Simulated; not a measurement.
# Cd2F4, PBE: a self-consistent calculation at fixed positions

Program: an electronic-structure code (development build), plane waves with its own PAW datasets. The cell is strained, with displaced atoms. It was generated, and needn't be a real material.

## Input

Lengths are in Å, energies in eV and positions fractional. Keys for the starting density, mixing and convergence are left out.

```yaml
crystal:
  lattice:
    - [-2.732616, 5.463712, 2.730658]
    - [2.730928, -0.00106, 2.73109]
    - [2.730093, 2.730707, -0.000225]
  atoms:
    - { symbol: Cd, position: [0.985163, 0.968293, 0.051217] }
    - { symbol: Cd, position: [0.479481, 0.508662, 0.947261] }
    - { symbol: F, position: [0.061923, 0.304332, 0.346927] }
    - { symbol: F, position: [0.599273, 0.915936, 0.279307] }
    - { symbol: F, position: [0.34672, 0.044943, 0.809015] }
    - { symbol: F, position: [0.913002, 0.655395, 0.710668] }
kpoints:
  mp_grid: { grid: [3, 6, 6], shift: [0.0, 0.0, 0.5] }
magnetization:
  spin_polarized: false
scf:
  occupations: { method: fermi_dirac }
  lower_state_search: "off"
hamiltonian:
  pseudopotentials: { kind: paw }
  xc: pbe
basis:
  ecutwfc: 420
```

## Result

- Free energy: -19743.2168 eV per cell, -3290.5361 eV per atom (its zero depends on the PAW datasets)
- Energy extrapolated to zero smearing: -19743.2168 eV per cell
- Valence electrons: 68
- k-points at the start of the run: 54
- Spin: not polarised

Electrons near each atom are the smooth valence density's integral over a sphere (radii in Å: Cd 1.40, F 0.96). The spheres may overlap, only waves up to 11 Å⁻¹ are summed, and the values aren't ionic charges.

| Atom | Electrons |
|---|---|
| Cd 1 | 18.67 |
| Cd 2 | 18.55 |
| F 3 | 6.71 |
| F 4 | 6.70 |
| F 5 | 6.71 |
| F 6 | 6.72 |

Long-wave Fourier components of the smooth valence density, as its integral over the cell times exp(-iG·r), in electrons:

| h k l | d, Å | Re | Im |
|---|---|---|---|
| 1 0 0 | 6.308 | 2.85 | -1.27 |
| 0 1 0 | 3.294 | 5.11 | 4.22 |
| 1 0 1 | 3.294 | -0.48 | -9.40 |
| 0 1 1 | 3.293 | -1.32 | -6.07 |
| 1 -1 0 | 3.155 | 23.3 | 0.87 |
| 2 0 0 | 3.154 | 33.5 | 7.11 |
| 0 0 1 | 3.153 | 22.7 | 0.65 |
| 1 1 1 | 3.153 | 27.6 | 5.05 |
| 2 0 1 | 2.732 | 2.39 | 4.92 |
| 1 1 0 | 2.731 | 7.14 | 0.07 |
| 1 -1 -1 | 2.731 | 5.86 | -3.63 |
| 2 -1 0 | 2.507 | 1.07 | -4.49 |
| 1 0 -1 | 2.506 | -7.18 | 3.96 |
| 2 1 1 | 2.506 | -4.35 | -6.57 |

This state isn't known to be the ground state.
